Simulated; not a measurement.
# Zr4Cl8, PBE: a self-consistent calculation at fixed positions

Program: an electronic-structure code (development build), plane waves with its own PAW datasets. The cell is a known structure type with other elements put in, then strained and with its atoms displaced. It was generated, and needn't be a real material.

## Input

Lengths are in Å, energies in eV and positions fractional. Keys for the starting density, mixing and convergence are left out.

```yaml
crystal:
  lattice:
    - [7.052731, -0.015315, -0.103095]
    - [-0.018303, 8.476235, 0.025529]
    - [-0.061912, 0.012828, 4.531964]
  atoms:
    - { symbol: Zr, position: [0.252591, 0.147045, 0.26309] }
    - { symbol: Zr, position: [0.77035, 0.893938, 0.743177] }
    - { symbol: Zr, position: [0.802386, 0.456279, 0.181578] }
    - { symbol: Zr, position: [0.208322, 0.592609, 0.717634] }
    - { symbol: Cl, position: [0.393112, 0.458806, 0.367759] }
    - { symbol: Cl, position: [0.64432, 0.561665, 0.725387] }
    - { symbol: Cl, position: [0.802141, 0.052979, 0.16946] }
    - { symbol: Cl, position: [0.159448, 0.913052, 0.686754] }
    - { symbol: Cl, position: [0.013393, 0.355276, 0.80073] }
    - { symbol: Cl, position: [0.975728, 0.683803, 0.297256] }
    - { symbol: Cl, position: [0.518053, 0.182225, 0.791895] }
    - { symbol: Cl, position: [0.448807, 0.844202, 0.256871] }
kpoints:
  mp_grid: { grid: [3, 2, 4], shift: [0.0, 0.0, 0.0] }
magnetization:
  spin_polarized: false
scf:
  occupations: { method: fermi_dirac }
  lower_state_search: "off"
hamiltonian:
  pseudopotentials: { kind: paw }
  xc: pbe
basis:
  ecutwfc: 420
```

## Result

- Free energy: -25379.2019 eV per cell, -2114.9335 eV per atom (its zero depends on the PAW datasets)
- Energy extrapolated to zero smearing: -25378.9333 eV per cell
- Valence electrons: 104
- k-points at the start of the run: 14
- Spin: not polarised

Electrons near each atom are the smooth valence density's integral over a sphere (radii in Å: Zr 1.40, Cl 1.28). The spheres may overlap, only waves up to 11 Å⁻¹ are summed, and the values aren't ionic charges.

| Atom | Electrons |
|---|---|
| Zr 1 | 9.73 |
| Zr 2 | 9.88 |
| Zr 3 | 10.14 |
| Zr 4 | 10.07 |
| Cl 5 | 6.35 |
| Cl 6 | 6.33 |
| Cl 7 | 6.31 |
| Cl 8 | 6.25 |
| Cl 9 | 6.34 |
| Cl 10 | 6.38 |
| Cl 11 | 6.19 |
| Cl 12 | 6.19 |

Long-wave Fourier components of the smooth valence density, as its integral over the cell times exp(-iG·r), in electrons:

| h k l | d, Å | Re | Im |
|---|---|---|---|
| 0 1 0 | 8.476 | -5.29 | 3.38 |
| 1 0 0 | 7.051 | 4.05 | 0.54 |
| 1 -1 0 | 5.432 | -0.22 | -3.35 |
| 1 1 0 | 5.409 | -6.58 | 3.68 |
| 0 0 1 | 4.530 | -1.76 | 1.92 |
| 0 2 0 | 4.238 | 14.2 | -0.78 |
| 0 1 1 | 4.005 | -5.27 | -7.31 |
| 0 1 -1 | 3.986 | 9.29 | -5.32 |
| 1 0 -1 | 3.861 | 2.87 | 8.16 |
| 1 0 1 | 3.763 | 1.73 | 11.2 |
| 1 -2 0 | 3.639 | 12.1 | 5.80 |
| 1 2 0 | 3.626 | -10.4 | 10.6 |
| 2 0 0 | 3.525 | -14.3 | 3.84 |
| 1 -1 -1 | 3.523 | 3.48 | 1.80 |

This state isn't known to be the ground state.
